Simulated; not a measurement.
# Ge2O4, PBEsol: a self-consistent calculation at fixed positions

Program: an electronic-structure code (development build), plane waves with its own PAW datasets. The cell is a known structure type with other elements put in, at an estimated volume. It was generated, and needn't be a real material.

## Input

Lengths are in Å, energies in eV and positions fractional. Keys for the starting density, mixing and convergence are left out.

```yaml
crystal:
  lattice:
    - [4.366533, 0.0, 0.0]
    - [0.0, 4.366533, 0.0]
    - [0.0, 0.0, 2.937015]
  atoms:
    - { symbol: Ge, position: [0.0, 0.0, 0.0] }
    - { symbol: Ge, position: [0.5, 0.5, 0.5] }
    - { symbol: O, position: [0.307, 0.307, 0.0] }
    - { symbol: O, position: [0.193, 0.807, 0.5] }
    - { symbol: O, position: [0.693, 0.693, 0.0] }
    - { symbol: O, position: [0.807, 0.193, 0.5] }
kpoints:
  mp_grid: { grid: [4, 4, 6], shift: [0.0, 0.0, 0.5] }
magnetization:
  spin_polarized: false
scf:
  occupations: { method: gaussian, width: 0.2639 }
  lower_state_search: "off"
hamiltonian:
  pseudopotentials: { kind: paw }
  xc: pbesol
basis:
  ecutwfc: 420
```

## Result

- Free energy: -10750.5625 eV per cell, -1791.7604 eV per atom (its zero depends on the PAW datasets)
- Energy extrapolated to zero smearing: -10750.5625 eV per cell
- Valence electrons: 52
- k-points at the start of the run: 18
- Spin: not polarised

Electrons near each atom are the smooth valence density's integral over a sphere (radii in Å: Ge 1.40, O 0.95). The spheres may overlap, only waves up to 11 Å⁻¹ are summed, and the values aren't ionic charges.

| Atom | Electrons |
|---|---|
| Ge 1 | 14.42 |
| Ge 2 | 14.42 |
| O 3 | 5.80 |
| O 4 | 5.80 |
| O 5 | 5.80 |
| O 6 | 5.80 |

Long-wave Fourier components of the smooth valence density, as its integral over the cell times exp(-iG·r), in electrons:

| h k l | d, Å | Re | Im |
|---|---|---|---|
| 1 1 0 | 3.088 | 21.4 | 0.00 |
| 1 -1 0 | 3.088 | 21.4 | 0.00 |
| 0 1 1 | 2.437 | 11.4 | 0.00 |
| 0 1 -1 | 2.437 | 11.4 | 0.00 |
| 1 0 1 | 2.437 | 11.4 | 0.00 |
| 1 0 -1 | 2.437 | 11.4 | 0.00 |
| 0 2 0 | 2.183 | 5.55 | 0.00 |
| 2 0 0 | 2.183 | 5.55 | 0.00 |
| 1 1 1 | 2.128 | -11.6 | 0.00 |
| 1 1 -1 | 2.128 | -11.6 | 0.00 |
| 1 -1 1 | 2.128 | 11.6 | 0.00 |
| 1 -1 -1 | 2.128 | 11.6 | 0.00 |
| 1 2 0 | 1.953 | 7.24 | 0.00 |
| 1 -2 0 | 1.953 | -7.24 | 0.00 |

This state isn't known to be the ground state.
